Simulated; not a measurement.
# Li2Be2B2O6, a composed functional: a self-consistent calculation at fixed positions

Program: an electronic-structure code (development build), plane waves with its own PAW datasets. The cell is strained, with displaced atoms. It was generated, and needn't be a real material.

## Input

Lengths are in Å, energies in eV and positions fractional. Keys for the starting density, mixing and convergence are left out.

```yaml
crystal:
  lattice:
    - [4.600854, 0.025409, 0.026782]
    - [2.280564, 4.042416, -0.082069]
    - [1.849953, 1.351003, 5.238522]
  atoms:
    - { symbol: Li, position: [0.711851, 0.152504, 0.188471] }
    - { symbol: Li, position: [0.24529, 0.891799, 0.81793] }
    - { symbol: Be, position: [0.337949, 0.750841, 0.337978] }
    - { symbol: Be, position: [0.639075, 0.277773, 0.652396] }
    - { symbol: B, position: [0.055456, 0.422923, 0.256932] }
    - { symbol: B, position: [0.924904, 0.602922, 0.732698] }
    - { symbol: O, position: [0.109541, 0.698286, 0.207359] }
    - { symbol: O, position: [0.896029, 0.308444, 0.790428] }
    - { symbol: O, position: [0.326159, 0.117605, 0.24623] }
    - { symbol: O, position: [0.679894, 0.901174, 0.741326] }
    - { symbol: O, position: [0.253979, 0.595497, 0.660762] }
    - { symbol: O, position: [0.742141, 0.423684, 0.341562] }
kpoints:
  mp_grid: { grid: [5, 5, 4], shift: [0.5, 0.5, 0.5] }
magnetization:
  spin_polarized: false
scf:
  occupations: { method: fermi_dirac }
  lower_state_search: "off"
hamiltonian:
  pseudopotentials: { kind: paw }
  xc: { exchange: { rpbe: 0.34, slater: 0.66 }, correlation: pbe }
basis:
  ecutwfc: 420
```

## Result

- Free energy: -4220.7974 eV per cell, -351.7331 eV per atom (its zero depends on the PAW datasets)
- Energy extrapolated to zero smearing: -4220.7974 eV per cell
- Valence electrons: 52
- k-points at the start of the run: 50
- Spin: not polarised

Electrons near each atom are the smooth valence density's integral over a sphere (radii in Å: Li 1.40, Be 1.31, B 1.15, O 0.95). The spheres may overlap, only waves up to 11 Å⁻¹ are summed, and the values aren't ionic charges.

| Atom | Electrons |
|---|---|
| Li 1 | 4.13 |
| Li 2 | 4.14 |
| Be 3 | 4.28 |
| Be 4 | 4.40 |
| B 5 | 5.71 |
| B 6 | 5.72 |
| O 7 | 5.95 |
| O 8 | 5.92 |
| O 9 | 5.96 |
| O 10 | 6.00 |
| O 11 | 5.95 |
| O 12 | 5.99 |

Long-wave Fourier components of the smooth valence density, as its integral over the cell times exp(-iG·r), in electrons:

| h k l | d, Å | Re | Im |
|---|---|---|---|
| 0 0 1 | 5.258 | -3.02 | -0.01 |
| 0 1 0 | 3.927 | -4.19 | -0.06 |
| 1 0 0 | 3.920 | 4.62 | -0.03 |
| 1 1 1 | 3.791 | -1.71 | 0.29 |
| 1 1 0 | 3.676 | 0.60 | 0.34 |
| 0 1 1 | 3.554 | 0.32 | 0.22 |
| 1 0 1 | 3.482 | -2.53 | 0.15 |
| 1 0 -1 | 2.887 | 5.90 | -1.27 |
| 0 1 -1 | 2.853 | 8.57 | -1.18 |
| 1 1 2 | 2.697 | 16.3 | -0.25 |
| 0 0 2 | 2.629 | -23.4 | -0.72 |
| 1 1 -1 | 2.575 | -1.08 | -0.27 |
| 0 1 2 | 2.455 | 4.09 | -0.07 |
| 1 0 2 | 2.409 | -8.94 | 0.41 |

This state isn't known to be the ground state.
